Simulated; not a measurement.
# MgAlF5, PBEsol: a self-consistent calculation at fixed positions

Program: an electronic-structure code (development build), plane waves with its own PAW datasets. The cell is strained, with displaced atoms. It was generated, and needn't be a real material.

## Input

Lengths are in Å, energies in eV and positions fractional. Keys for the starting density, mixing and convergence are left out.

```yaml
crystal:
  lattice:
    - [0.113917, 0.008736, 3.411179]
    - [3.675459, -3.057117, 1.814884]
    - [3.455968, 2.931801, -1.581198]
  atoms:
    - { symbol: Mg, position: [0.997369, 0.970598, 0.978565] }
    - { symbol: Al, position: [0.012924, 0.498539, 0.487472] }
    - { symbol: F, position: [0.976263, 0.751398, 0.753295] }
    - { symbol: F, position: [0.024967, 0.239283, 0.283188] }
    - { symbol: F, position: [0.495553, 0.495252, 0.472588] }
    - { symbol: F, position: [0.715386, 0.770731, 0.184772] }
    - { symbol: F, position: [0.303515, 0.180116, 0.80456] }
kpoints:
  mp_grid: { grid: [6, 4, 4], shift: [0.5, 0.0, 0.5] }
magnetization:
  spin_polarized: false
scf:
  occupations: { method: fermi_dirac }
  lower_state_search: "off"
hamiltonian:
  pseudopotentials: { kind: paw }
  xc: pbesol
basis:
  ecutwfc: 420
```

## Result

- Free energy: -6447.9483 eV per cell, -921.1355 eV per atom (its zero depends on the PAW datasets)
- Energy extrapolated to zero smearing: -6447.9483 eV per cell
- Valence electrons: 48
- k-points at the start of the run: 48
- Spin: not polarised

Electrons near each atom are the smooth valence density's integral over a sphere (radii in Å: Mg 1.40, Al 1.40, F 0.96). The spheres may overlap, only waves up to 11 Å⁻¹ are summed, and the values aren't ionic charges.

| Atom | Electrons |
|---|---|
| Mg 1 | 10.76 |
| Al 2 | 5.86 |
| F 3 | 6.88 |
| F 4 | 6.83 |
| F 5 | 6.89 |
| F 6 | 6.83 |
| F 7 | 6.78 |

Long-wave Fourier components of the smooth valence density, as its integral over the cell times exp(-iG·r), in electrons:

| h k l | d, Å | Re | Im |
|---|---|---|---|
| 0 1 0 | 4.667 | 4.48 | 1.84 |
| 0 0 1 | 4.507 | 4.10 | 0.18 |
| 0 1 1 | 3.558 | 13.3 | 6.89 |
| 1 1 0 | 3.154 | -0.42 | 0.71 |
| 0 1 -1 | 2.997 | 15.2 | 0.03 |
| 1 0 -1 | 2.996 | 1.75 | -0.45 |
| 1 0 0 | 2.970 | 9.85 | 0.06 |
| 1 1 -1 | 2.953 | 8.73 | 2.29 |
| 1 2 0 | 2.361 | -10.8 | 0.84 |
| 0 2 0 | 2.333 | -6.16 | -0.34 |
| 1 1 1 | 2.326 | -10.9 | 1.49 |
| 0 0 2 | 2.253 | -4.95 | 4.83 |
| 1 -1 -1 | 2.236 | -9.01 | -1.46 |
| 0 2 1 | 2.233 | 2.73 | 2.51 |

This state isn't known to be the ground state.
